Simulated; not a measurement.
# O8P2Sc2, r2SCAN: a self-consistent calculation at fixed positions

Program: an electronic-structure code (development build), plane waves with its own PAW datasets. The cell is a known structure type with other elements put in, at an estimated volume. It was generated, and needn't be a real material.

## Input

Lengths are in Å, energies in eV and positions fractional. Keys for the starting density, mixing and convergence are left out.

```yaml
crystal:
  lattice:
    - [2.708524, 4.044, 0.0]
    - [2.708524, -4.044, 0.0]
    - [0.0, 0.0, -6.489314]
  atoms:
    - { symbol: O, position: [0.7038, 0.7778, 0.75] }
    - { symbol: O, position: [0.2962, 0.2222, 0.25] }
    - { symbol: O, position: [0.7778, 0.7038, 0.25] }
    - { symbol: O, position: [0.2222, 0.2962, 0.75] }
    - { symbol: P, position: [0.3501, 0.6499, 0.75] }
    - { symbol: P, position: [0.6499, 0.3501, 0.25] }
    - { symbol: Sc, position: [0.0, 0.0, 0.0] }
    - { symbol: Sc, position: [0.0, 0.0, 0.5] }
    - { symbol: O, position: [0.243, 0.757, 0.9491] }
    - { symbol: O, position: [0.757, 0.243, 0.4491] }
    - { symbol: O, position: [0.757, 0.243, 0.0509] }
    - { symbol: O, position: [0.243, 0.757, 0.5509] }
kpoints:
  mp_grid: { grid: [4, 4, 3], shift: [0.0, 0.0, 0.5] }
magnetization:
  spin_polarized: false
scf:
  occupations: { method: cold, width: 0.0895 }
  lower_state_search: "off"
hamiltonian:
  pseudopotentials: { kind: paw }
  xc: r2scan
basis:
  ecutwfc: 500
```

## Result

- Free energy: -10364.3151 eV per cell, -863.6929 eV per atom (its zero depends on the PAW datasets)
- Energy extrapolated to zero smearing: -10364.3151 eV per cell
- Valence electrons: 80
- k-points at the start of the run: 14
- Spin: not polarised

Electrons near each atom are the smooth valence density's integral over a sphere (radii in Å: O 0.95, P 1.39, Sc 1.40). The spheres may overlap, only waves up to 11 Å⁻¹ are summed, and the values aren't ionic charges.

| Atom | Electrons |
|---|---|
| O 1 | 5.92 |
| O 2 | 5.92 |
| O 3 | 5.92 |
| O 4 | 5.92 |
| P 5 | 9.01 |
| P 6 | 9.01 |
| Sc 7 | 9.94 |
| Sc 8 | 9.94 |
| O 9 | 5.93 |
| O 10 | 5.93 |
| O 11 | 5.93 |
| O 12 | 5.93 |

Long-wave Fourier components of the smooth valence density, as the integral over the cell of the density times exp(-iG·r), in electrons:

| h k l | d, Å | Re | Im |
|---|---|---|---|
| 0 1 0 | 4.501 | 12.6 | 0.00 |
| 1 0 0 | 4.501 | 12.6 | 0.00 |
| 1 -1 0 | 4.044 | 11.2 | 0.00 |
| 0 1 1 | 3.698 | -10.0 | 0.00 |
| 0 1 -1 | 3.698 | 10.0 | 0.00 |
| 1 0 1 | 3.698 | 10.0 | 0.00 |
| 1 0 -1 | 3.698 | -10.0 | 0.00 |
| 1 -1 1 | 3.432 | -11.7 | 0.00 |
| 1 -1 -1 | 3.432 | 11.7 | 0.00 |
| 0 0 2 | 3.245 | 6.05 | 0.00 |
| 1 1 0 | 2.708 | 13.7 | 0.00 |
| 0 1 2 | 2.632 | 13.9 | 0.00 |
| 0 1 -2 | 2.632 | 13.9 | 0.00 |
| 1 0 2 | 2.632 | 13.9 | 0.00 |

This state isn't known to be the ground state.
